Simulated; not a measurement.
# CoBr2, r2SCAN: a self-consistent calculation at fixed positions

Program: an electronic-structure code (development build), plane waves with its own PAW datasets. The cell is a known structure type with other elements put in, then strained and with its atoms displaced. It was generated, and needn't be a real material.

## Input

Lengths are in Å, energies in eV and positions fractional. Keys for the starting density, mixing and convergence are left out.

```yaml
crystal:
  lattice:
    - [1.079116, -3.522173, 0.002926]
    - [-0.006409, 1.920578, -3.088917]
    - [6.367601, -0.046578, -0.015447]
  atoms:
    - { symbol: Co, position: [0.003062, 0.01931, 0.004912] }
    - { symbol: Br, position: [0.513248, 0.762967, 0.752132] }
    - { symbol: Br, position: [0.478231, 0.231966, 0.255732] }
kpoints:
  mp_grid: { grid: [6, 6, 3], shift: [0.0, 0.5, 0.0] }
magnetization:
  spin_polarized: false
scf:
  occupations: { method: cold, width: 0.029 }
  lower_state_search: "off"
hamiltonian:
  pseudopotentials: { kind: paw }
  xc: r2scan
basis:
  ecutwfc: 500
```

## Result

- Free energy: -10717.7048 eV per cell, -3572.5683 eV per atom (its zero depends on the PAW datasets)
- Energy extrapolated to zero smearing: -10717.7044 eV per cell
- Valence electrons: 31
- k-points at the start of the run: 54
- Spin: not polarised

Electrons near each atom are the smooth valence density's integral over a sphere (radii in Å: Co 1.39, Br 1.40). The spheres may overlap, only waves up to 11 Å⁻¹ are summed, and the values aren't ionic charges.

| Atom | Electrons |
|---|---|
| Co 1 | 16.21 |
| Br 2 | 6.10 |
| Br 3 | 6.10 |

Long-wave Fourier components of the smooth valence density, as the integral over the cell of the density times exp(-iG·r), in electrons:

| h k l | d, Å | Re | Im |
|---|---|---|---|
| 0 0 1 | 5.975 | 15.4 | -0.47 |
| 1 0 1 | 3.136 | 12.2 | -0.64 |
| 1 -1 0 | 3.124 | 12.8 | 1.30 |
| 0 1 0 | 3.086 | 13.2 | -1.53 |
| 1 -1 1 | 2.999 | 6.84 | 0.98 |
| 0 0 2 | 2.988 | 6.88 | -0.50 |
| 1 0 0 | 2.981 | 6.92 | -0.40 |
| 0 1 1 | 2.969 | 6.79 | -1.86 |
| 1 0 2 | 2.609 | 15.7 | -1.04 |
| 1 -1 -1 | 2.584 | 15.5 | 1.69 |
| 0 1 -1 | 2.560 | 15.4 | -0.89 |
| 1 -1 2 | 2.384 | 11.0 | 0.45 |
| 0 1 2 | 2.370 | 10.5 | -2.00 |
| 1 0 -1 | 2.362 | 11.3 | 0.14 |

This state isn't known to be the ground state. Spin polarisation was switched off, and a magnetic state may lie much lower.
